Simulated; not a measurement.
# LaNi9Mg2, PBE: a self-consistent calculation at fixed positions

Program: an electronic-structure code (development build), plane waves with its own PAW datasets. The cell matches entry 2009318 of the Crystallography Open Database, at 1.034 times its volume per atom.

## Input

Lengths are in Å, energies in eV and positions fractional. Keys for the starting density, mixing and convergence are left out.

```yaml
crystal:
  lattice:
    - [4.979292, 0.0, 0.0]
    - [-2.489646, 4.312197, 0.0]
    - [0.0, -2.874795, 8.047531]
  atoms:
    - { symbol: La, position: [0.0, 0.0, 0.0] }
    - { symbol: Ni, position: [0.5, 0.0001, 0.5001] }
    - { symbol: Ni, position: [0.66645, 0.3328, 0.99925] }
    - { symbol: Ni, position: [0.33355, 0.6672, 0.00075] }
    - { symbol: Ni, position: [0.58665, 0.6694, 0.25605] }
    - { symbol: Ni, position: [0.58665, 0.1733, 0.25605] }
    - { symbol: Ni, position: [0.08275, 0.6694, 0.25605] }
    - { symbol: Ni, position: [0.41335, 0.3306, 0.74395] }
    - { symbol: Ni, position: [0.91725, 0.3306, 0.74395] }
    - { symbol: Ni, position: [0.41335, 0.8267, 0.74395] }
    - { symbol: Mg, position: [0.1447, 0.2894, 0.4341] }
    - { symbol: Mg, position: [0.8553, 0.7106, 0.5659] }
kpoints:
  mp_grid: { grid: [4, 5, 3], shift: [0.5, 0.5, 0.0] }
magnetization:
  spin_polarized: false
scf:
  occupations: { method: fermi_dirac }
  lower_state_search: "off"
hamiltonian:
  pseudopotentials: { kind: paw }
  xc: pbe
basis:
  ecutwfc: 420
```

## Result

- Free energy: -62658.2003 eV per cell, -5221.5167 eV per atom (its zero depends on the PAW datasets)
- Energy extrapolated to zero smearing: -62657.9568 eV per cell
- Valence electrons: 193
- k-points at the start of the run: 30
- Spin: not polarised

Electrons near each atom are the smooth valence density's integral over a sphere (radii in Å: La 1.40, Ni 1.38, Mg 1.40). The spheres may overlap, only waves up to 11 Å⁻¹ are summed, and the values aren't ionic charges.

| Atom | Electrons |
|---|---|
| La 1 | 8.32 |
| Ni 2 | 17.74 |
| Ni 3 | 17.76 |
| Ni 4 | 17.76 |
| Ni 5 | 17.77 |
| Ni 6 | 17.77 |
| Ni 7 | 17.77 |
| Ni 8 | 17.77 |
| Ni 9 | 17.77 |
| Ni 10 | 17.77 |
| Mg 11 | 8.89 |
| Mg 12 | 8.89 |

Long-wave Fourier components of the smooth valence density, as its integral over the cell times exp(-iG·r), in electrons:

| h k l | d, Å | Re | Im |
|---|---|---|---|
| 0 0 1 | 8.047 | 5.55 | 0.01 |
| 0 1 -1 | 4.245 | -40.8 | 0.00 |
| 1 0 0 | 4.245 | -40.8 | 0.00 |
| 1 -1 0 | 4.245 | -40.8 | -0.01 |
| 1 0 -1 | 4.061 | -13.3 | 0.01 |
| 0 1 0 | 4.061 | -13.3 | -0.01 |
| 1 -1 1 | 4.061 | -13.3 | 0.00 |
| 0 0 2 | 4.024 | -28.6 | -0.02 |
| 1 0 1 | 3.509 | 8.25 | -0.01 |
| 0 1 -2 | 3.509 | 8.25 | 0.01 |
| 1 -1 -1 | 3.509 | 8.24 | 0.02 |
| 0 1 1 | 3.216 | -1.06 | 0.02 |
| 1 0 -2 | 3.216 | -1.06 | -0.02 |
| 1 -1 2 | 3.216 | -1.08 | 0.01 |

This state isn't known to be the ground state.
